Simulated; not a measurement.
# Ho2In2, PBE: a self-consistent calculation at fixed positions

Program: an electronic-structure code (development build), plane waves with its own PAW datasets. The cell matches entry 2310227 of the Crystallography Open Database, at 1.039 times its volume per atom.

## Input

Lengths are in Å, energies in eV and positions fractional. Keys for the starting density, mixing and convergence are left out.

```yaml
crystal:
  lattice:
    - [3.82232808, 3.82232808, 0.0]
    - [0.0, 3.82232808, 3.82232808]
    - [3.82232808, 0.0, 3.82232808]
  atoms:
    - { symbol: Ho, position: [0.0, 0.0, 0.0] }
    - { symbol: Ho, position: [0.5, 0.5, 0.5] }
    - { symbol: In, position: [0.25, 0.25, 0.25] }
    - { symbol: In, position: [0.75, 0.75, 0.75] }
kpoints:
  mp_grid: { grid: [4, 4, 4], shift: [0.0, 0.0, 0.0] }
magnetization:
  spin_polarized: true
scf:
  occupations: { method: fermi_dirac, width: 0.0279 }
hamiltonian:
  pseudopotentials: { kind: paw }
  xc: pbe
basis:
  ecutwfc: 420
```

## Result

- Free energy: -33836.3348 eV per cell, -8459.0837 eV per atom (its zero depends on the PAW datasets)
- Energy extrapolated to zero smearing: -33836.3184 eV per cell
- Valence electrons: 68
- k-points at the start of the run: 36 (the crystal's symmetry wasn't imposed)
- Spin: collinear
- Total spin moment of the cell: about 7.2 μB

Electrons near each atom are the smooth valence density's integral over a sphere (radii in Å: Ho 1.40, In 1.40). The spheres may overlap, only waves up to 11 Å⁻¹ are summed, and the values aren't ionic charges. The spin moments are the program's own, from other spheres that don't overlap.

| Atom | Electrons | Spin moment, μB |
|---|---|---|
| Ho 1 | 18.83 | 3.51 |
| Ho 2 | 18.83 | 3.51 |
| In 3 | 11.50 | 0.00 |
| In 4 | 11.50 | 0.00 |

Long-wave Fourier components of the smooth valence density, as its integral over the cell times exp(-iG·r), in electrons:

| h k l | d, Å | Re | Im |
|---|---|---|---|
| 1 0 1 | 3.822 | 12.9 | 0.00 |
| 1 1 0 | 3.822 | 12.9 | 0.00 |
| 0 1 1 | 3.822 | 12.9 | 0.00 |
| 0 1 -1 | 2.703 | 38.7 | 0.00 |
| 2 1 1 | 2.703 | 38.7 | 0.00 |
| 1 0 -1 | 2.703 | 38.7 | 0.00 |
| 1 1 2 | 2.703 | 38.7 | 0.00 |
| 1 2 1 | 2.703 | 38.7 | 0.00 |
| 1 -1 0 | 2.703 | 38.7 | 0.00 |
| 0 2 0 | 2.207 | 10.4 | 0.00 |
| 0 0 2 | 2.207 | 10.4 | 0.00 |
| 2 0 0 | 2.207 | 10.4 | 0.00 |
| 2 2 2 | 2.207 | 10.4 | 0.00 |
| 2 0 2 | 1.911 | 26.7 | 0.00 |

This state isn't known to be the ground state. An open f shell has many self-consistent states, and a run often ends in a higher one.
